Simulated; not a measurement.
# Ru4In2, r2SCAN: a self-consistent calculation at fixed positions

Program: an electronic-structure code (development build), plane waves with its own PAW datasets. The cell is a known structure type with other elements put in, then strained and with its atoms displaced. It was generated, and needn't be a real material.

## Input

Lengths are in Å, energies in eV and positions fractional. Keys for the starting density, mixing and convergence are left out.

```yaml
crystal:
  lattice:
    - [4.48331, -0.155006, 0.031476]
    - [-2.375894, 3.829461, 0.030264]
    - [0.038103, 0.064302, 5.387709]
  atoms:
    - { symbol: Ru, position: [0.378479, 0.689134, 0.738213] }
    - { symbol: Ru, position: [0.609786, 0.310198, 0.253841] }
    - { symbol: Ru, position: [0.988341, 0.995564, 0.007294] }
    - { symbol: Ru, position: [0.000366, 0.012085, 0.469743] }
    - { symbol: In, position: [0.333985, 0.644589, 0.230057] }
    - { symbol: In, position: [0.674479, 0.34298, 0.710749] }
kpoints:
  mp_grid: { grid: [5, 5, 4], shift: [0.0, 0.0, 0.0] }
magnetization:
  spin_polarized: false
scf:
  occupations: { method: gaussian, width: 0.0253 }
  lower_state_search: "off"
hamiltonian:
  pseudopotentials: { kind: paw }
  xc: r2scan
basis:
  ecutwfc: 500
```

## Result

- Free energy: -34782.8558 eV per cell, -5797.1426 eV per atom (its zero depends on the PAW datasets)
- Energy extrapolated to zero smearing: -34782.8544 eV per cell
- Valence electrons: 90
- k-points at the start of the run: 51
- Spin: not polarised

Electrons near each atom are the smooth valence density's integral over a sphere (radii in Å: Ru 1.40, In 1.40). The spheres may overlap, only waves up to 11 Å⁻¹ are summed, and the values aren't ionic charges.

| Atom | Electrons |
|---|---|
| Ru 1 | 15.37 |
| Ru 2 | 15.51 |
| Ru 3 | 15.21 |
| Ru 4 | 15.31 |
| In 5 | 12.07 |
| In 6 | 11.99 |

Long-wave Fourier components of the smooth valence density, as its integral over the cell times exp(-iG·r), in electrons:

| h k l | d, Å | Re | Im |
|---|---|---|---|
| 0 0 1 | 5.386 | -2.37 | -3.44 |
| 1 -1 0 | 3.966 | 7.59 | 1.66 |
| 0 1 0 | 3.744 | 3.87 | -0.99 |
| 1 0 0 | 3.727 | -2.93 | 0.41 |
| 1 -1 1 | 3.194 | -3.82 | -2.04 |
| 1 -1 -1 | 3.193 | 6.11 | 5.84 |
| 0 1 1 | 3.111 | -5.26 | 1.15 |
| 1 0 1 | 3.102 | 1.12 | -2.84 |
| 0 1 -1 | 3.039 | 7.15 | 4.65 |
| 1 0 -1 | 3.029 | 1.36 | -0.03 |
| 0 0 2 | 2.693 | -13.2 | -3.36 |
| 1 -2 0 | 2.248 | 38.4 | 0.47 |
| 2 -1 0 | 2.237 | 36.7 | 1.17 |
| 1 -1 2 | 2.228 | 22.1 | 4.20 |

This state isn't known to be the ground state.
